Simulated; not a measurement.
# Sr2S2Cu2F2, r2SCAN: a self-consistent calculation at fixed positions

Program: an electronic-structure code (development build), plane waves with its own PAW datasets. The cell matches entry 1528746 of the Crystallography Open Database, at 1.031 times its volume per atom.

## Input

Lengths are in Å, energies in eV and positions fractional. Keys for the starting density, mixing and convergence are left out.

```yaml
crystal:
  lattice:
    - [3.996072, 0.0, 0.0]
    - [0.0, 3.996072, 0.0]
    - [0.0, 0.0, 8.74671]
  atoms:
    - { symbol: Sr, position: [0.25, 0.25, 0.1677] }
    - { symbol: Sr, position: [0.75, 0.75, 0.8323] }
    - { symbol: S, position: [0.25, 0.25, 0.6648] }
    - { symbol: S, position: [0.75, 0.75, 0.3352] }
    - { symbol: Cu, position: [0.25, 0.75, 0.0] }
    - { symbol: Cu, position: [0.75, 0.25, 0.0] }
    - { symbol: F, position: [0.25, 0.75, 0.5] }
    - { symbol: F, position: [0.75, 0.25, 0.5] }
kpoints:
  mp_grid: { grid: [5, 5, 2], shift: [0.5, 0.5, 0.5] }
magnetization:
  spin_polarized: false
scf:
  occupations: { method: fermi_dirac, width: 0.0313 }
  lower_state_search: "off"
hamiltonian:
  pseudopotentials: { kind: paw }
  xc: r2scan
basis:
  ecutwfc: 500
```

## Result

- Free energy: -23794.9785 eV per cell, -2974.3723 eV per atom (its zero depends on the PAW datasets)
- Energy extrapolated to zero smearing: -23794.9562 eV per cell
- Valence electrons: 84
- k-points at the start of the run: 6
- Spin: not polarised

Electrons near each atom are the smooth valence density's integral over a sphere (radii in Å: Sr 1.40, S 1.32, Cu 1.40, F 0.96). The spheres may overlap, only waves up to 11 Å⁻¹ are summed, and the values aren't ionic charges.

| Atom | Electrons |
|---|---|
| Sr 1 | 8.36 |
| Sr 2 | 8.36 |
| S 3 | 4.91 |
| S 4 | 4.91 |
| Cu 5 | 18.72 |
| Cu 6 | 18.72 |
| F 7 | 6.57 |
| F 8 | 6.57 |

Long-wave Fourier components of the smooth valence density, as its integral over the cell times exp(-iG·r), in electrons:

| h k l | d, Å | Re | Im |
|---|---|---|---|
| 0 0 1 | 8.747 | 26.1 | 0.00 |
| 0 0 2 | 4.373 | 35.1 | 0.00 |
| 0 1 1 | 3.635 | -3.95 | 0.00 |
| 0 1 -1 | 3.635 | 3.95 | 0.00 |
| 1 0 1 | 3.635 | -3.95 | 0.00 |
| 1 0 -1 | 3.635 | 3.95 | 0.00 |
| 0 1 2 | 2.950 | -12.0 | 0.00 |
| 0 1 -2 | 2.950 | 12.0 | 0.00 |
| 1 0 2 | 2.950 | -12.0 | 0.00 |
| 1 0 -2 | 2.950 | 12.0 | 0.00 |
| 0 0 3 | 2.916 | 14.0 | 0.00 |
| 1 1 0 | 2.826 | 25.9 | 0.00 |
| 1 -1 0 | 2.826 | -25.9 | 0.00 |
| 1 1 1 | 2.689 | 15.3 | 0.00 |

This state isn't known to be the ground state.
